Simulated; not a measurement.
# Re, revPBE0: a self-consistent calculation at fixed positions

Program: an electronic-structure code (development build), plane waves with its own PAW datasets. The system is an isolated atom, molecule or cluster in a periodic box.

## Input

Lengths are in Å, energies in eV and positions fractional. Keys for the starting density, mixing and convergence are left out.

```yaml
crystal:
  lattice:
    - [10.510466, 0.0, 0.0]
    - [0.0, 10.510466, 0.0]
    - [0.0, 0.0, 10.510466]
  atoms:
    - { symbol: Re, position: [0.5, 0.5, 0.5], spin: 5.0 }
kpoints:
  mp_grid: { grid: [1, 1, 1], shift: [0, 0, 0] }
magnetization:
  spin_polarized: true
scf:
  occupations: { method: fermi_dirac }
hamiltonian:
  pseudopotentials: { kind: paw }
  xc: revpbe0
basis:
  ecutwfc: 420
```

## Result

- Free energy: -10867.0326 eV per cell, -10867.0326 eV per atom (its zero depends on the PAW datasets)
- Energy extrapolated to zero smearing: -10867.0326 eV per cell
- Valence electrons: 15
- k-points at the start of the run: 1
- Spin: collinear
- Total spin moment of the cell: about 5.0 μB

Electrons near each atom are the smooth valence density's integral over a sphere (radii in Å: Re 1.40). The spheres may overlap, only waves up to 11 Å⁻¹ are summed, and the values aren't ionic charges. The spin moments are the program's own, from other spheres that don't overlap.

| Atom | Electrons | Spin moment, μB |
|---|---|---|
| Re 1 | 12.93 | 5.00 |

Long-wave Fourier components of the smooth valence density, as its integral over the cell times exp(-iG·r), in electrons:

| h k l | d, Å | Re | Im |
|---|---|---|---|
| 0 0 1 | 10.511 | -14.1 | 0.00 |
| 0 1 0 | 10.511 | -14.1 | 0.00 |
| 1 0 0 | 10.511 | -14.1 | 0.00 |
| 0 1 1 | 7.432 | 13.3 | 0.00 |
| 0 1 -1 | 7.432 | 13.3 | 0.00 |
| 1 0 1 | 7.432 | 13.3 | 0.00 |
| 1 0 -1 | 7.432 | 13.3 | 0.00 |
| 1 1 0 | 7.432 | 13.3 | 0.00 |
| 1 -1 0 | 7.432 | 13.3 | 0.00 |
| 1 1 1 | 6.068 | -12.6 | 0.00 |
| 1 1 -1 | 6.068 | -12.6 | 0.00 |
| 1 -1 1 | 6.068 | -12.6 | 0.00 |
| 1 -1 -1 | 6.068 | -12.6 | 0.00 |
| 0 0 2 | 5.255 | 12.0 | 0.00 |

This state isn't known to be the ground state.
